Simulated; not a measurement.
# TbGe3, PBE: a self-consistent calculation at fixed positions

Program: an electronic-structure code (development build), plane waves with its own PAW datasets. The cell is a known structure type with other elements put in, then strained and with its atoms displaced. It was generated, and needn't be a real material.

## Input

Lengths are in Å, energies in eV and positions fractional. Keys for the starting density, mixing and convergence are left out.

```yaml
crystal:
  lattice:
    - [4.191774, -0.042083, -0.021323]
    - [-0.042083, 4.212104, 0.006535]
    - [-0.021323, 0.006535, 4.218926]
  atoms:
    - { symbol: Tb, position: [0.093725, 0.013286, 0.987155] }
    - { symbol: Ge, position: [0.930482, 0.509986, 0.552183] }
    - { symbol: Ge, position: [0.604738, 0.901992, 0.555809] }
    - { symbol: Ge, position: [0.44224, 0.529894, 0.073761] }
kpoints:
  mp_grid: { grid: [4, 4, 4], shift: [0.5, 0.0, 0.5] }
magnetization:
  spin_polarized: false
scf:
  occupations: { method: fermi_dirac }
  lower_state_search: "off"
hamiltonian:
  pseudopotentials: { kind: paw }
  xc: pbe
basis:
  ecutwfc: 420
```

## Result

- Free energy: -22823.6495 eV per cell, -5705.9124 eV per atom (its zero depends on the PAW datasets)
- Energy extrapolated to zero smearing: -22823.2953 eV per cell
- Valence electrons: 61
- k-points at the start of the run: 32
- Spin: not polarised

Electrons near each atom are the smooth valence density's integral over a sphere (radii in Å: Tb 1.40, Ge 1.40). The spheres may overlap, only waves up to 11 Å⁻¹ are summed, and the values aren't ionic charges.

| Atom | Electrons |
|---|---|
| Tb 1 | 17.18 |
| Ge 2 | 13.21 |
| Ge 3 | 13.32 |
| Ge 4 | 13.10 |

Long-wave Fourier components of the smooth valence density, as its integral over the cell times exp(-iG·r), in electrons:

| h k l | d, Å | Re | Im |
|---|---|---|---|
| 0 0 1 | 4.219 | 3.13 | 3.69 |
| 0 1 0 | 4.212 | 1.19 | 8.15 |
| 1 0 0 | 4.191 | 2.65 | -0.36 |
| 1 -1 0 | 3.001 | 7.02 | 4.03 |
| 1 0 -1 | 2.988 | 4.79 | -24.0 |
| 0 1 1 | 2.985 | 3.51 | -0.35 |
| 0 1 -1 | 2.976 | 5.98 | -9.94 |
| 1 0 1 | 2.958 | -3.96 | -13.8 |
| 1 1 0 | 2.941 | -0.14 | -8.55 |
| 1 -1 -1 | 2.456 | 23.4 | 1.29 |
| 1 -1 1 | 2.435 | 25.0 | -10.2 |
| 1 1 -1 | 2.418 | 28.3 | 6.48 |
| 1 1 1 | 2.407 | 32.1 | -10.5 |
| 0 0 2 | 2.109 | 24.6 | -14.4 |

This state isn't known to be the ground state.
